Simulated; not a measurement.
# Zn8P8Ca4, r2SCAN: a self-consistent calculation at fixed positions

Program: an electronic-structure code (development build), plane waves with its own PAW datasets. The cell is strained, with displaced atoms. It was generated, and needn't be a real material.

## Input

Lengths are in Å, energies in eV and positions fractional. Keys for the starting density, mixing and convergence are left out.

```yaml
crystal:
  lattice:
    - [2.0212, 3.4793, -6.7613]
    - [-3.982098, 6.922744, -0.000532]
    - [2.000333, 3.466212, 6.748443]
  atoms:
    - { symbol: Zn, position: [0.360779, 0.170574, 0.98752] }
    - { symbol: Zn, position: [0.347222, 0.685644, 0.966918] }
    - { symbol: Zn, position: [0.851902, 0.15687, 0.474094] }
    - { symbol: Zn, position: [0.863443, 0.666204, 0.455345] }
    - { symbol: Zn, position: [0.143932, 0.322864, 0.549767] }
    - { symbol: Zn, position: [0.126431, 0.836026, 0.507617] }
    - { symbol: Zn, position: [0.651362, 0.346985, 0.039911] }
    - { symbol: Zn, position: [0.636792, 0.851797, 0.000535] }
    - { symbol: P, position: [0.053559, 0.141147, 0.306162] }
    - { symbol: P, position: [0.046142, 0.632835, 0.291754] }
    - { symbol: P, position: [0.528532, 0.171691, 0.754661] }
    - { symbol: P, position: [0.552921, 0.646217, 0.819823] }
    - { symbol: P, position: [0.515191, 0.276452, 0.200856] }
    - { symbol: P, position: [0.462712, 0.846368, 0.194291] }
    - { symbol: P, position: [0.991018, 0.354342, 0.696294] }
    - { symbol: P, position: [0.989215, 0.852362, 0.705334] }
    - { symbol: Ca, position: [0.003849, 0.994642, 0.020407] }
    - { symbol: Ca, position: [0.012644, 0.49819, 0.983356] }
    - { symbol: Ca, position: [0.502275, 0.986638, 0.506628] }
    - { symbol: Ca, position: [0.479904, 0.507449, 0.516464] }
kpoints:
  mp_grid: { grid: [3, 3, 3], shift: [0.0, 0.5, 0.5] }
magnetization:
  spin_polarized: false
scf:
  occupations: { method: fermi_dirac, width: 0.061 }
  lower_state_search: "off"
hamiltonian:
  pseudopotentials: { kind: paw }
  xc: r2scan
basis:
  ecutwfc: 500
```

## Result

- Free energy: -39978.0526 eV per cell, -1998.9026 eV per atom (its zero depends on the PAW datasets)
- Energy extrapolated to zero smearing: -39978.0526 eV per cell
- Valence electrons: 176
- k-points at the start of the run: 14
- Spin: not polarised

Electrons near each atom are the smooth valence density's integral over a sphere (radii in Å: Zn 1.40, P 1.39, Ca 1.40). The spheres may overlap, only waves up to 11 Å⁻¹ are summed, and the values aren't ionic charges.

| Atom | Electrons |
|---|---|
| Zn 1 | 11.73 |
| Zn 2 | 11.43 |
| Zn 3 | 11.65 |
| Zn 4 | 11.45 |
| Zn 5 | 11.78 |
| Zn 6 | 11.51 |
| Zn 7 | 11.73 |
| Zn 8 | 11.34 |
| P 9 | 4.75 |
| P 10 | 4.73 |
| P 11 | 4.69 |
| P 12 | 4.79 |
| P 13 | 5.19 |
| P 14 | 4.70 |
| P 15 | 4.98 |
| P 16 | 4.86 |
| Ca 17 | 8.47 |
| Ca 18 | 8.45 |
| Ca 19 | 8.52 |
| Ca 20 | 8.52 |

Long-wave Fourier components of the smooth valence density, as its integral over the cell times exp(-iG·r), in electrons:

| h k l | d, Å | Re | Im |
|---|---|---|---|
| 0 1 0 | 6.915 | 3.51 | 0.27 |
| 1 0 -1 | 6.755 | -35.7 | 2.11 |
| 1 0 0 | 6.189 | 1.32 | -1.84 |
| 1 1 0 | 6.174 | -0.71 | 1.74 |
| 0 0 1 | 6.170 | -0.04 | 0.54 |
| 0 1 1 | 6.164 | -0.72 | -2.73 |
| 1 -1 -1 | 4.836 | 3.65 | -3.43 |
| 1 1 -1 | 4.828 | -1.71 | 0.71 |
| 1 1 1 | 4.013 | 0.01 | -5.80 |
| 1 -1 0 | 3.840 | -2.43 | -0.70 |
| 0 1 -1 | 3.834 | -0.61 | 3.42 |
| 1 2 0 | 3.829 | 1.42 | 3.44 |
| 0 2 1 | 3.829 | -4.45 | 4.57 |
| 2 0 -1 | 3.785 | -5.11 | -3.83 |

This state isn't known to be the ground state.
